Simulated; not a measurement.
# Fe2Cr3O8, r2SCAN: a self-consistent calculation at fixed positions

Program: an electronic-structure code (development build), plane waves with its own PAW datasets. The cell is a crystal's, with a point defect. It was generated, and needn't be a real material.

## Input

Lengths are in Å, energies in eV and positions fractional. Keys for the starting density, mixing and convergence are left out.

```yaml
crystal:
  lattice:
    - [0.117721, 4.190242, 4.161564]
    - [4.298217, -0.002016, 4.281301]
    - [4.272899, 4.284659, 0.023303]
  atoms:
    - { symbol: Fe, position: [0.131493, 0.110297, 0.128827] }
    - { symbol: Fe, position: [0.877475, 0.869582, 0.885833] }
    - { symbol: Cr, position: [0.991805, 0.498075, 0.509534] }
    - { symbol: Cr, position: [0.476524, 0.505085, 0.995563] }
    - { symbol: Cr, position: [0.512965, 0.990287, 0.503107] }
    - { symbol: O, position: [0.266099, 0.258457, 0.265987] }
    - { symbol: O, position: [0.319818, 0.723702, 0.715838] }
    - { symbol: O, position: [0.276596, 0.250752, 0.710332] }
    - { symbol: O, position: [0.726858, 0.285982, 0.733853] }
    - { symbol: O, position: [0.723533, 0.250372, 0.272084] }
    - { symbol: O, position: [0.735937, 0.725269, 0.74101] }
    - { symbol: O, position: [0.269464, 0.715193, 0.257114] }
    - { symbol: O, position: [0.731435, 0.74054, 0.28778] }
kpoints:
  mp_grid: { grid: [4, 4, 4], shift: [0.5, 0.5, 0.0] }
magnetization:
  spin_polarized: false
scf:
  occupations: { method: fermi_dirac }
  lower_state_search: "off"
hamiltonian:
  pseudopotentials: { kind: paw }
  xc: r2scan
total_charge: 1
basis:
  ecutwfc: 500
```

## Result

- Free energy: -23669.5959 eV per cell, -1820.7381 eV per atom (its zero depends on the PAW datasets)
- Energy extrapolated to zero smearing: -23669.3057 eV per cell
- Valence electrons: 121
- k-points at the start of the run: 32
- Spin: not polarised

Electrons near each atom are the smooth valence density's integral over a sphere (radii in Å: Fe 1.40, Cr 1.40, O 0.95). The spheres may overlap, only waves up to 11 Å⁻¹ are summed, and the values aren't ionic charges.

| Atom | Electrons |
|---|---|
| Fe 1 | 15.52 |
| Fe 2 | 15.28 |
| Cr 3 | 13.67 |
| Cr 4 | 13.82 |
| Cr 5 | 13.92 |
| O 6 | 5.67 |
| O 7 | 5.60 |
| O 8 | 5.55 |
| O 9 | 5.54 |
| O 10 | 5.54 |
| O 11 | 5.69 |
| O 12 | 5.56 |
| O 13 | 5.58 |

Long-wave Fourier components of the smooth valence density, as its integral over the cell times exp(-iG·r), in electrons:

| h k l | d, Å | Re | Im |
|---|---|---|---|
| 0 1 0 | 4.934 | 3.43 | 2.03 |
| 1 1 1 | 4.931 | 20.3 | 1.49 |
| 0 0 1 | 4.894 | 1.96 | 0.23 |
| 1 0 0 | 4.751 | 0.40 | -0.19 |
| 1 0 1 | 4.237 | -10.2 | -4.28 |
| 0 1 1 | 4.224 | -9.16 | -1.79 |
| 1 1 0 | 4.207 | -10.3 | -0.14 |
| 1 2 1 | 3.033 | -32.5 | -2.14 |
| 1 1 2 | 3.026 | -32.6 | 3.33 |
| 0 1 -1 | 3.021 | 14.0 | 4.09 |
| 1 -1 0 | 2.958 | 14.5 | 1.22 |
| 2 1 1 | 2.951 | -31.9 | -1.55 |
| 1 0 -1 | 2.931 | 15.0 | -0.65 |
| 1 2 2 | 2.582 | -22.5 | -1.52 |

This state isn't known to be the ground state.
